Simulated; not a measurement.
# P2Sc2, PBE: a self-consistent calculation at fixed positions

Program: an electronic-structure code (development build), plane waves with its own PAW datasets. The cell is strained, with displaced atoms. It was generated, and needn't be a real material.

## Input

Lengths are in Å, energies in eV and positions fractional. Keys for the starting density, mixing and convergence are left out.

```yaml
crystal:
  lattice:
    - [-2.635932, 0.048203, 2.6213]
    - [2.708381, -0.014544, 2.693749]
    - [-0.062747, 5.26127, 0.03366]
  atoms:
    - { symbol: P, position: [0.057511, 0.028457, 0.51194] }
    - { symbol: P, position: [0.50188, 0.515088, 0.997406] }
    - { symbol: Sc, position: [0.935566, 0.013034, 0.034898] }
    - { symbol: Sc, position: [0.508508, 0.546899, 0.521313] }
kpoints:
  mp_grid: { grid: [5, 5, 4], shift: [0.0, 0.0, 0.0] }
magnetization:
  spin_polarized: false
scf:
  occupations: { method: fermi_dirac }
  lower_state_search: "off"
hamiltonian:
  pseudopotentials: { kind: paw }
  xc: pbe
basis:
  ecutwfc: 420
```

## Result

- Free energy: -5788.5814 eV per cell, -1447.1454 eV per atom (its zero depends on the PAW datasets)
- Energy extrapolated to zero smearing: -5788.5746 eV per cell
- Valence electrons: 32
- k-points at the start of the run: 51
- Spin: not polarised

Electrons near each atom are the smooth valence density's integral over a sphere (radii in Å: P 1.39, Sc 1.40). The spheres may overlap, only waves up to 11 Å⁻¹ are summed, and the values aren't ionic charges.

| Atom | Electrons |
|---|---|
| P 1 | 4.69 |
| P 2 | 4.72 |
| Sc 3 | 9.64 |
| Sc 4 | 9.66 |

Long-wave Fourier components of the smooth valence density, as the integral over the cell of the density times exp(-iG·r), in electrons:

| h k l | d, Å | Re | Im |
|---|---|---|---|
| 0 0 1 | 5.260 | -0.12 | -0.40 |
| 0 1 0 | 3.820 | 0.25 | 1.37 |
| 1 0 0 | 3.716 | -0.77 | 2.42 |
| 0 1 -1 | 3.102 | 8.86 | 0.29 |
| 0 1 1 | 3.080 | 8.16 | -3.97 |
| 1 0 1 | 3.073 | 8.92 | 0.84 |
| 1 0 -1 | 2.999 | 7.78 | 4.86 |
| 1 -1 0 | 2.671 | 13.2 | 3.83 |
| 1 1 0 | 2.657 | 13.1 | -1.00 |
| 0 0 2 | 2.630 | 13.0 | -3.97 |
| 1 -1 1 | 2.405 | -0.11 | 1.12 |
| 1 1 1 | 2.384 | 0.69 | 3.27 |
| 1 1 -1 | 2.359 | -0.52 | 3.90 |
| 1 -1 -1 | 2.359 | -0.83 | 1.57 |

This state isn't known to be the ground state.
